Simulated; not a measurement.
# InSiTe3, a composed functional: a self-consistent calculation at fixed positions

Program: an electronic-structure code (development build), plane waves with its own PAW datasets. The cell is a known structure type with other elements put in, at an estimated volume, with no exact symmetry. It was generated, and needn't be a real material.

## Input

Lengths are in Å, energies in eV and positions fractional. Keys for the starting density, mixing and convergence are left out.

```yaml
crystal:
  lattice:
    - [3.51633612, 6.08903596, 0.00197509]
    - [-3.4554431, 6.05387864, 0.0254944]
    - [-0.02371593, 0.01599234, 7.07729885]
  atoms:
    - { symbol: In, position: [0.292711, 0.342682, 0.536046] }
    - { symbol: Si, position: [0.979082, 0.994856, 0.358449] }
    - { symbol: Te, position: [0.018048, 0.636421, 0.229504] }
    - { symbol: Te, position: [0.381746, 0.941518, 0.235502] }
    - { symbol: Te, position: [0.647376, 0.355803, 0.212259] }
kpoints:
  mp_grid: { grid: [2, 2, 2], shift: [0, 0, 0] }
magnetization:
  spin_polarized: false
scf:
  occupations: { method: fermi_dirac, width: 0.019 }
hamiltonian:
  pseudopotentials: { kind: paw }
  xc:
    exchange: pbe
    correlation: pbe
    exx: [{ coeff: 0.291, omega: 0.929 }, { coeff: 0.09 }]
basis:
  ecutwfc: 420
```

## Result

The hybrid ran on the mesh above. Its free energy and density were then corrected to a 3×3×3 mesh, by adding the change that a PBE run showed between the two meshes.

- Free energy: -27189.0255 eV per cell, -5437.8051 eV per atom (its zero depends on the PAW datasets)
- Valence electrons: 65
- k-points at the start of the run: 8
- Spin: not polarised

Electrons near each atom are the smooth valence density's integral over a sphere (radii in Å: In 1.40, Si 1.40, Te 1.40). The spheres may overlap, only waves up to 11 Å⁻¹ are summed, and the values aren't ionic charges.

| Atom | Electrons |
|---|---|
| In 1 | 11.27 |
| Si 2 | 2.96 |
| Te 3 | 14.03 |
| Te 4 | 13.90 |
| Te 5 | 13.94 |

Long-wave Fourier components of the smooth valence density, as the integral over the cell of the density times exp(-iG·r), in electrons:

| h k l | d, Å | Re | Im |
|---|---|---|---|
| 0 0 1 | 7.077 | -6.59 | -42.1 |
| 1 0 0 | 6.072 | -4.90 | -10.1 |
| 1 1 0 | 6.071 | -4.63 | 7.47 |
| 0 1 0 | 6.020 | -7.82 | -4.58 |
| 1 1 1 | 4.618 | 4.08 | -10.1 |
| 1 0 -1 | 4.617 | -1.96 | 8.75 |
| 0 1 1 | 4.604 | 8.41 | 8.33 |
| 1 0 1 | 4.600 | 2.58 | 12.3 |
| 1 1 -1 | 4.598 | 9.10 | -4.44 |
| 0 1 -1 | 4.567 | -3.96 | 6.25 |
| 0 0 2 | 3.539 | -22.8 | -11.6 |
| 2 1 0 | 3.516 | -5.00 | 32.3 |
| 1 -1 0 | 3.486 | -10.8 | -18.5 |
| 1 2 0 | 3.485 | -0.50 | -27.5 |

This state isn't known to be the ground state.
